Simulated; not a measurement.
# Pr2O6Al2, PBE: a self-consistent calculation at fixed positions

Program: an electronic-structure code (development build), plane waves with its own PAW datasets. The cell is strained, with displaced atoms. It was generated, and needn't be a real material.

## Input

Lengths are in Å, energies in eV and positions fractional. Keys for the starting density, mixing and convergence are left out.

```yaml
crystal:
  lattice:
    - [2.676498, 1.581709, 4.41891]
    - [-2.786881, 1.565516, 4.492559]
    - [-0.069215, -3.072015, 4.429028]
  atoms:
    - { symbol: Pr, position: [0.214004, 0.225051, 0.260045] }
    - { symbol: Pr, position: [0.772163, 0.737493, 0.761022] }
    - { symbol: O, position: [0.772047, 0.70066, 0.28449] }
    - { symbol: O, position: [0.235919, 0.757144, 0.721584] }
    - { symbol: O, position: [0.687265, 0.215458, 0.756617] }
    - { symbol: O, position: [0.214151, 0.288266, 0.719977] }
    - { symbol: O, position: [0.739193, 0.163327, 0.357115] }
    - { symbol: O, position: [0.325431, 0.765449, 0.197427] }
    - { symbol: Al, position: [0.016491, 0.026163, 0.00167] }
    - { symbol: Al, position: [0.512994, 0.506202, 0.492371] }
kpoints:
  mp_grid: { grid: [4, 4, 4], shift: [0.5, 0.5, 0.0] }
magnetization:
  spin_polarized: false
scf:
  occupations: { method: fermi_dirac }
  lower_state_search: "off"
hamiltonian:
  pseudopotentials: { kind: paw }
  xc: pbe
basis:
  ecutwfc: 420
```

## Result

- Free energy: -18361.8279 eV per cell, -1836.1828 eV per atom (its zero depends on the PAW datasets)
- Energy extrapolated to zero smearing: -18361.3581 eV per cell
- Valence electrons: 68
- k-points at the start of the run: 32
- Spin: not polarised

Electrons near each atom are the smooth valence density's integral over a sphere (radii in Å: Pr 1.40, O 0.95, Al 1.40). The spheres may overlap, only waves up to 11 Å⁻¹ are summed, and the values aren't ionic charges.

| Atom | Electrons |
|---|---|
| Pr 1 | 10.40 |
| Pr 2 | 10.50 |
| O 3 | 5.77 |
| O 4 | 5.74 |
| O 5 | 5.78 |
| O 6 | 5.79 |
| O 7 | 5.77 |
| O 8 | 5.80 |
| Al 9 | 3.08 |
| Al 10 | 4.71 |

Long-wave Fourier components of the smooth valence density, as the integral over the cell of the density times exp(-iG·r), in electrons:

| h k l | d, Å | Re | Im |
|---|---|---|---|
| 0 1 0 | 4.470 | 2.40 | 0.73 |
| 1 1 1 | 4.445 | -8.43 | -1.27 |
| 1 0 0 | 4.426 | 0.60 | 0.41 |
| 0 0 1 | 4.371 | -4.46 | 1.37 |
| 0 1 1 | 3.885 | -2.89 | 1.30 |
| 1 1 0 | 3.832 | -4.88 | -0.24 |
| 1 0 1 | 3.788 | -3.93 | -2.15 |
| 1 2 1 | 2.756 | 0.58 | -0.19 |
| 1 -1 0 | 2.731 | 1.67 | 1.55 |
| 2 1 1 | 2.701 | 3.81 | 0.75 |
| 1 0 -1 | 2.701 | 0.89 | -3.27 |
| 1 1 2 | 2.694 | 2.96 | -0.80 |
| 0 1 -1 | 2.687 | 0.05 | 4.99 |
| 0 2 1 | 2.355 | -3.50 | -0.35 |

This state isn't known to be the ground state. Spin polarisation was switched off, and a magnetic state may lie much lower.
